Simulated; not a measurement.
# PbAuHoSr4Te4, a composed functional: a self-consistent calculation at fixed positions

Program: an electronic-structure code (development build), plane waves with its own PAW datasets. The cell is a stack of two films. It was generated, and needn't be a real material.

## Input

Lengths are in Å, energies in eV and positions fractional. Keys for the starting density, mixing and convergence are left out.

```yaml
crystal:
  lattice:
    - [4.679927, -0.024468, -0.036652]
    - [-0.034603, 6.602795, -0.040465]
    - [-0.094304, -0.07362, 12.125442]
  atoms:
    - { symbol: Pb, position: [0.434073, 0.386038, 0.103545] }
    - { symbol: Au, position: [0.935796, 0.64228, 0.098973] }
    - { symbol: Ho, position: [0.435263, 0.877655, 0.099827] }
    - { symbol: Sr, position: [0.144525, 0.790571, 0.336848] }
    - { symbol: Sr, position: [0.660708, 0.300623, 0.514061] }
    - { symbol: Sr, position: [0.153518, 0.7908, 0.69954] }
    - { symbol: Sr, position: [0.65752, 0.293792, 0.882964] }
    - { symbol: Te, position: [0.153634, 0.292701, 0.332749] }
    - { symbol: Te, position: [0.646934, 0.801497, 0.516955] }
    - { symbol: Te, position: [0.150844, 0.281173, 0.69857] }
    - { symbol: Te, position: [0.63135, 0.787987, 0.882322] }
kpoints:
  mp_grid: { grid: [4, 3, 2], shift: [0.0, 0.0, 0.0] }
magnetization:
  spin_polarized: false
scf:
  occupations: { method: fermi_dirac, width: 0.0105 }
  lower_state_search: "off"
hamiltonian:
  pseudopotentials: { kind: paw }
  xc: { exchange: rpbe, correlation: lda }
basis:
  ecutwfc: 420
```

## Result

- Free energy: -79262.1356 eV per cell, -7205.6487 eV per atom (its zero depends on the PAW datasets)
- Energy extrapolated to zero smearing: -79262.1225 eV per cell
- Valence electrons: 158
- k-points at the start of the run: 14
- Spin: not polarised

Electrons near each atom are the smooth valence density's integral over a sphere (radii in Å: Pb 1.40, Au 1.40, Ho 1.40, Sr 1.40, Te 1.40). The spheres may overlap, only waves up to 11 Å⁻¹ are summed, and the values aren't ionic charges.

| Atom | Electrons |
|---|---|
| Pb 1 | 12.15 |
| Au 2 | 17.98 |
| Ho 3 | 19.09 |
| Sr 4 | 8.07 |
| Sr 5 | 8.06 |
| Sr 6 | 8.06 |
| Sr 7 | 8.08 |
| Te 8 | 14.26 |
| Te 9 | 14.36 |
| Te 10 | 14.35 |
| Te 11 | 14.35 |

Long-wave Fourier components of the smooth valence density, as its integral over the cell times exp(-iG·r), in electrons:

| h k l | d, Å | Re | Im |
|---|---|---|---|
| 0 0 1 | 12.124 | 15.4 | -9.46 |
| 0 1 0 | 6.602 | -5.73 | 18.3 |
| 0 0 2 | 6.062 | 9.59 | -21.6 |
| 0 1 -1 | 5.828 | -11.1 | 12.5 |
| 0 1 1 | 5.768 | 1.25 | 23.8 |
| 1 0 0 | 4.679 | -11.9 | -5.73 |
| 0 1 -2 | 4.493 | -10.6 | 14.3 |
| 0 1 2 | 4.438 | 14.7 | 23.9 |
| 1 0 -1 | 4.389 | -2.78 | 6.06 |
| 1 0 1 | 4.343 | -28.1 | 2.31 |
| 0 0 3 | 4.041 | -8.05 | -29.3 |
| 1 -1 0 | 3.837 | 3.31 | 7.04 |
| 1 1 0 | 3.799 | -34.0 | -9.40 |
| 1 0 -2 | 3.733 | -15.5 | 28.0 |

This state isn't known to be the ground state.
